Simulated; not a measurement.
# Te2Li4, a composed functional: a self-consistent calculation at fixed positions

Program: an electronic-structure code (development build), plane waves with its own PAW datasets. The cell is strained, with displaced atoms. It was generated, and needn't be a real material.

## Input

Lengths are in Å, energies in eV and positions fractional. Keys for the starting density, mixing and convergence are left out.

```yaml
crystal:
  lattice:
    - [-3.186279, 6.354532, 3.218747]
    - [3.248309, 0.063118, 3.154542]
    - [3.288777, 3.21719, 0.02265]
  atoms:
    - { symbol: Te, position: [0.990612, 0.954311, 0.01699] }
    - { symbol: Te, position: [0.470094, 0.46896, 0.027402] }
    - { symbol: Li, position: [0.108376, 0.323335, 0.255016] }
    - { symbol: Li, position: [0.609099, 0.924271, 0.218165] }
    - { symbol: Li, position: [0.377077, 0.11829, 0.718529] }
    - { symbol: Li, position: [0.897695, 0.619945, 0.740696] }
kpoints:
  mp_grid: { grid: [2, 3, 3], shift: [0, 0, 0] }
magnetization:
  spin_polarized: false
scf:
  occupations: { method: fermi_dirac }
hamiltonian:
  pseudopotentials: { kind: paw }
  xc:
    exchange: hjs_pbesol
    correlation: pbesol
    exx: { coeff: 0.212, omega: 0.23 }
basis:
  ecutwfc: 420
```

## Result

The hybrid ran on the mesh above. Its free energy and density were then corrected to a 3×5×5 mesh, by adding the change that a PBEsol run showed between the two meshes.

- Free energy: -14666.7585 eV per cell, -2444.4597 eV per atom (its zero depends on the PAW datasets)
- Valence electrons: 44
- k-points at the start of the run: 10
- Spin: not polarised

Electrons near each atom are the smooth valence density's integral over a sphere (radii in Å: Te 1.40, Li 1.40). The spheres may overlap, only waves up to 11 Å⁻¹ are summed, and the values aren't ionic charges.

| Atom | Electrons |
|---|---|
| Te 1 | 14.29 |
| Te 2 | 14.29 |
| Li 3 | 2.75 |
| Li 4 | 2.70 |
| Li 5 | 2.76 |
| Li 6 | 2.69 |

Long-wave Fourier components of the smooth valence density, as the integral over the cell of the density times exp(-iG·r), in electrons:

| h k l | d, Å | Re | Im |
|---|---|---|---|
| 1 0 0 | 7.379 | 0.44 | -2.13 |
| 0 1 1 | 3.931 | -0.98 | 1.36 |
| 1 0 1 | 3.847 | -0.03 | -0.04 |
| 0 1 0 | 3.793 | 0.67 | 0.08 |
| 1 1 1 | 3.737 | 21.4 | 4.91 |
| 0 0 1 | 3.700 | 21.8 | -3.12 |
| 2 0 0 | 3.690 | 22.8 | 5.40 |
| 1 -1 0 | 3.639 | 20.9 | -2.77 |
| 1 -1 -1 | 3.252 | 12.6 | 1.33 |
| 2 0 1 | 3.180 | 12.3 | 1.14 |
| 1 1 0 | 3.159 | 11.1 | 6.82 |
| 1 0 -1 | 2.946 | 0.18 | -1.43 |
| 2 1 1 | 2.946 | -0.89 | -1.06 |
| 2 -1 0 | 2.908 | 0.61 | -4.02 |

This state isn't known to be the ground state.
